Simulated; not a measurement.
# CBa, BLYP: a self-consistent calculation at fixed positions

Program: an electronic-structure code (development build), plane waves with its own PAW datasets. The cell is a known structure type with other elements put in, at an estimated volume. It was generated, and needn't be a real material.

## Input

Lengths are in Å, energies in eV and positions fractional. Keys for the starting density, mixing and convergence are left out.

```yaml
crystal:
  lattice:
    - [0.0, 2.778047, 2.778047]
    - [2.778047, 0.0, 2.778047]
    - [2.778047, 2.778047, 0.0]
  atoms:
    - { symbol: C, position: [0.0, 0.0, 0.0] }
    - { symbol: Ba, position: [0.5, 0.5, 0.5] }
kpoints:
  mp_grid: { grid: [6, 6, 6], shift: [0.0, 0.0, 0.0] }
magnetization:
  spin_polarized: false
scf:
  occupations: { method: fermi_dirac, width: 0.1203 }
  lower_state_search: "off"
hamiltonian:
  pseudopotentials: { kind: paw }
  xc: blyp
basis:
  ecutwfc: 420
```

## Result

- Free energy: -6217.2273 eV per cell, -3108.6136 eV per atom (its zero depends on the PAW datasets)
- Energy extrapolated to zero smearing: -6217.1552 eV per cell
- Valence electrons: 14
- k-points at the start of the run: 16
- Spin: not polarised

Electrons near each atom are the smooth valence density's integral over a sphere (radii in Å: C 1.06, Ba 1.40). The spheres may overlap, only waves up to 11 Å⁻¹ are summed, and the values aren't ionic charges.

| Atom | Electrons |
|---|---|
| C 1 | 3.44 |
| Ba 2 | 7.51 |

Long-wave Fourier components of the smooth valence density, as its integral over the cell times exp(-iG·r), in electrons:

| h k l | d, Å | Re | Im |
|---|---|---|---|
| 0 1 0 | 3.208 | -1.28 | 0.00 |
| 1 0 0 | 3.208 | -1.28 | 0.00 |
| 0 0 1 | 3.208 | -1.28 | 0.00 |
| 1 1 1 | 3.208 | -1.28 | 0.00 |
| 0 1 1 | 2.778 | 5.20 | 0.00 |
| 1 0 1 | 2.778 | 5.20 | 0.00 |
| 1 1 0 | 2.778 | 5.20 | 0.00 |
| 1 -1 0 | 1.964 | 1.89 | 0.00 |
| 0 1 -1 | 1.964 | 1.89 | 0.00 |
| 1 0 -1 | 1.964 | 1.89 | 0.00 |
| 1 2 1 | 1.964 | 1.89 | 0.00 |
| 2 1 1 | 1.964 | 1.89 | 0.00 |
| 1 1 2 | 1.964 | 1.89 | 0.00 |
| 1 -1 1 | 1.675 | 0.50 | 0.00 |

This state isn't known to be the ground state.
